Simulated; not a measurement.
# Ge2Au2La2, r2SCAN: a self-consistent calculation at fixed positions

Program: an electronic-structure code (development build), plane waves with its own PAW datasets. The cell is a known structure type with other elements put in, at an estimated volume, with no exact symmetry. It was generated, and needn't be a real material.

## Input

Lengths are in Å, energies in eV and positions fractional. Keys for the starting density, mixing and convergence are left out.

```yaml
crystal:
  lattice:
    - [2.25336696, 3.90776191, -0.05564786]
    - [-2.2036295, 3.87904554, -0.00283966]
    - [-0.09147883, -0.0584945, 7.68050977]
  atoms:
    - { symbol: Ge, position: [0.289381, 0.320851, 0.46291] }
    - { symbol: Ge, position: [0.721499, 0.598529, 0.981598] }
    - { symbol: Au, position: [0.343314, 0.325098, 0.01837] }
    - { symbol: Au, position: [0.734013, 0.629539, 0.509303] }
    - { symbol: La, position: [0.977923, 0.021266, 0.261559] }
    - { symbol: La, position: [0.044868, 0.003182, 0.744208] }
kpoints:
  mp_grid: { grid: [5, 5, 3], shift: [0.5, 0.5, 0.5] }
magnetization:
  spin_polarized: false
scf:
  occupations: { method: fermi_dirac, width: 0.0866 }
  lower_state_search: "off"
hamiltonian:
  pseudopotentials: { kind: paw }
  xc: r2scan
basis:
  ecutwfc: 500
```

## Result

- Free energy: -47466.3234 eV per cell, -7911.0539 eV per atom (its zero depends on the PAW datasets)
- Energy extrapolated to zero smearing: -47466.3129 eV per cell
- Valence electrons: 88
- k-points at the start of the run: 38
- Spin: not polarised

Electrons near each atom are the smooth valence density's integral over a sphere (radii in Å: Ge 1.40, Au 1.40, La 1.40). The spheres may overlap, only waves up to 11 Å⁻¹ are summed, and the values aren't ionic charges.

| Atom | Electrons |
|---|---|
| Ge 1 | 13.49 |
| Ge 2 | 13.21 |
| Au 3 | 18.07 |
| Au 4 | 18.20 |
| La 5 | 8.30 |
| La 6 | 8.23 |

Long-wave Fourier components of the smooth valence density, as the integral over the cell of the density times exp(-iG·r), in electrons:

| h k l | d, Å | Re | Im |
|---|---|---|---|
| 0 0 1 | 7.678 | -0.79 | -2.51 |
| 1 1 0 | 3.893 | -18.2 | -3.03 |
| 1 0 0 | 3.888 | -2.75 | 1.65 |
| 0 1 0 | 3.846 | -18.5 | -6.79 |
| 0 0 2 | 3.839 | 36.8 | 3.10 |
| 1 0 -1 | 3.509 | -2.29 | -4.77 |
| 1 1 -1 | 3.493 | -1.08 | 4.03 |
| 0 1 1 | 3.457 | -6.97 | -5.56 |
| 1 1 1 | 3.451 | 11.1 | 6.71 |
| 1 0 1 | 3.430 | -9.34 | -2.67 |
| 0 1 -1 | 3.421 | 3.83 | -5.93 |
| 1 0 -2 | 2.771 | -18.2 | 2.91 |
| 1 1 -2 | 2.754 | -29.3 | 1.02 |
| 0 1 2 | 2.735 | -28.1 | -4.61 |

This state isn't known to be the ground state.
